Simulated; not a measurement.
# Cr2Mn4O8, r2SCAN: a self-consistent calculation at fixed positions

Program: an electronic-structure code (development build), plane waves with its own PAW datasets. The cell is a known structure type with other elements put in, at an estimated volume. It was generated, and needn't be a real material.

## Input

Lengths are in Å, energies in eV and positions fractional. Keys for the starting density, mixing and convergence are left out.

```yaml
crystal:
  lattice:
    - [0.0, 4.30893063, 4.30893063]
    - [4.30893063, 0.0, 4.30893063]
    - [4.30893063, 4.30893063, 0.0]
  atoms:
    - { symbol: Cr, position: [0.125, 0.125, 0.125] }
    - { symbol: Cr, position: [0.875, 0.875, 0.875] }
    - { symbol: Mn, position: [0.5, 0.5, 0.5] }
    - { symbol: Mn, position: [0.0, 0.5, 0.5] }
    - { symbol: Mn, position: [0.5, 0.5, 0.0] }
    - { symbol: Mn, position: [0.5, 0.0, 0.5] }
    - { symbol: O, position: [0.2605, 0.2605, 0.2605] }
    - { symbol: O, position: [0.2815, 0.7395, 0.7395] }
    - { symbol: O, position: [0.2605, 0.2605, 0.7185] }
    - { symbol: O, position: [0.7395, 0.2815, 0.7395] }
    - { symbol: O, position: [0.7185, 0.2605, 0.2605] }
    - { symbol: O, position: [0.7395, 0.7395, 0.7395] }
    - { symbol: O, position: [0.2605, 0.7185, 0.2605] }
    - { symbol: O, position: [0.7395, 0.7395, 0.2815] }
kpoints:
  mp_grid: { grid: [4, 4, 4], shift: [0.0, 0.0, 0.0] }
magnetization:
  spin_polarized: false
scf:
  occupations: { method: cold, width: 0.2077 }
  lower_state_search: "off"
hamiltonian:
  pseudopotentials: { kind: paw }
  xc: r2scan
basis:
  ecutwfc: 500
```

## Result

- Free energy: -26923.6521 eV per cell, -1923.1180 eV per atom (its zero depends on the PAW datasets)
- Energy extrapolated to zero smearing: -26923.6228 eV per cell
- Valence electrons: 136
- k-points at the start of the run: 8
- Spin: not polarised

Electrons near each atom are the smooth valence density's integral over a sphere (radii in Å: Cr 1.40, Mn 1.40, O 0.95). The spheres may overlap, only waves up to 11 Å⁻¹ are summed, and the values aren't ionic charges.

| Atom | Electrons |
|---|---|
| Cr 1 | 13.34 |
| Cr 2 | 13.34 |
| Mn 3 | 14.72 |
| Mn 4 | 14.72 |
| Mn 5 | 14.72 |
| Mn 6 | 14.72 |
| O 7 | 5.67 |
| O 8 | 5.67 |
| O 9 | 5.67 |
| O 10 | 5.67 |
| O 11 | 5.67 |
| O 12 | 5.67 |
| O 13 | 5.67 |
| O 14 | 5.67 |

Long-wave Fourier components of the smooth valence density, as its integral over the cell times exp(-iG·r), in electrons:

| h k l | d, Å | Re | Im |
|---|---|---|---|
| 0 0 1 | 4.976 | -13.4 | 0.00 |
| 0 1 0 | 4.976 | -13.4 | 0.00 |
| 1 0 0 | 4.976 | -13.4 | 0.00 |
| 1 1 1 | 4.976 | 13.4 | 0.00 |
| 0 1 -1 | 3.047 | 19.3 | 0.00 |
| 1 0 -1 | 3.047 | 19.3 | 0.00 |
| 1 1 2 | 3.047 | -19.3 | 0.00 |
| 1 2 1 | 3.047 | -19.3 | 0.00 |
| 1 -1 0 | 3.047 | 19.3 | 0.00 |
| 2 1 1 | 3.047 | -19.3 | 0.00 |
| 0 1 2 | 2.598 | -29.7 | 0.00 |
| 0 2 1 | 2.598 | -29.7 | 0.00 |
| 1 0 2 | 2.598 | -29.7 | 0.00 |
| 1 1 -1 | 2.598 | 29.7 | 0.00 |

This state isn't known to be the ground state.
